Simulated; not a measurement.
# RbHgN3O6, a composed functional: a self-consistent calculation at fixed positions

Program: an electronic-structure code (development build), plane waves with its own PAW datasets. The cell is a known structure type with other elements put in, then strained and with its atoms displaced. It was generated, and needn't be a real material.

## Input

Lengths are in Å, energies in eV and positions fractional. Keys for the starting density, mixing and convergence are left out.

```yaml
crystal:
  lattice:
    - [5.502515, 0.001678, 0.008561]
    - [0.001678, 5.416916, 0.01086]
    - [0.008561, 0.01086, 5.4863]
  atoms:
    - { symbol: Rb, position: [0.016429, 0.005852, 0.99465] }
    - { symbol: Hg, position: [0.505512, 0.492438, 0.475987] }
    - { symbol: "N", position: [0.99424, 0.503697, 0.491569] }
    - { symbol: "N", position: [0.500191, 0.004817, 0.507384] }
    - { symbol: "N", position: [0.503917, 0.500556, 0.005732] }
    - { symbol: O, position: [0.004876, 0.251996, 0.5059] }
    - { symbol: O, position: [0.996088, 0.755026, 0.515372] }
    - { symbol: O, position: [0.508206, 0.997176, 0.236568] }
    - { symbol: O, position: [0.509261, 0.991398, 0.757903] }
    - { symbol: O, position: [0.234556, 0.481808, 0.985212] }
    - { symbol: O, position: [0.766471, 0.499886, 0.997841] }
kpoints:
  mp_grid: { grid: [3, 4, 4], shift: [0.5, 0.5, 0.5] }
magnetization:
  spin_polarized: false
scf:
  occupations: { method: gaussian, width: 0.0109 }
  lower_state_search: "off"
hamiltonian:
  pseudopotentials: { kind: paw }
  xc: { exchange: rpbe, correlation: lyp }
basis:
  ecutwfc: 420
```

## Result

- Free energy: -21642.1577 eV per cell, -1967.4689 eV per atom (its zero depends on the PAW datasets)
- Energy extrapolated to zero smearing: -21642.1568 eV per cell
- Valence electrons: 80
- k-points at the start of the run: 24
- Spin: not polarised

Electrons near each atom are the smooth valence density's integral over a sphere (radii in Å: Rb 1.40, Hg 1.40, N 1.02, O 0.95). The spheres may overlap, only waves up to 11 Å⁻¹ are summed, and the values aren't ionic charges.

| Atom | Electrons |
|---|---|
| Rb 1 | 7.47 |
| Hg 2 | 18.47 |
| N 3 | 5.21 |
| N 4 | 4.97 |
| N 5 | 4.82 |
| O 6 | 5.61 |
| O 7 | 5.60 |
| O 8 | 5.45 |
| O 9 | 5.59 |
| O 10 | 5.47 |
| O 11 | 5.51 |

Long-wave Fourier components of the smooth valence density, as its integral over the cell times exp(-iG·r), in electrons:

| h k l | d, Å | Re | Im |
|---|---|---|---|
| 1 0 0 | 5.503 | -13.5 | 0.69 |
| 0 0 1 | 5.486 | -13.5 | -1.27 |
| 0 1 0 | 5.417 | -14.4 | -1.30 |
| 1 0 1 | 3.891 | 7.50 | 1.90 |
| 1 0 -1 | 3.879 | 6.53 | -3.94 |
| 0 1 1 | 3.862 | 6.63 | 2.53 |
| 1 1 0 | 3.861 | 5.01 | -0.55 |
| 1 -1 0 | 3.859 | 6.73 | -1.06 |
| 0 1 -1 | 3.847 | 7.60 | -2.36 |
| 1 1 1 | 3.165 | -1.17 | -3.02 |
| 1 -1 -1 | 3.157 | 0.32 | 3.02 |
| 1 -1 1 | 3.155 | -0.57 | -0.65 |
| 1 1 -1 | 3.150 | -0.28 | 0.98 |
| 2 0 0 | 2.751 | 31.7 | -2.30 |

This state isn't known to be the ground state.
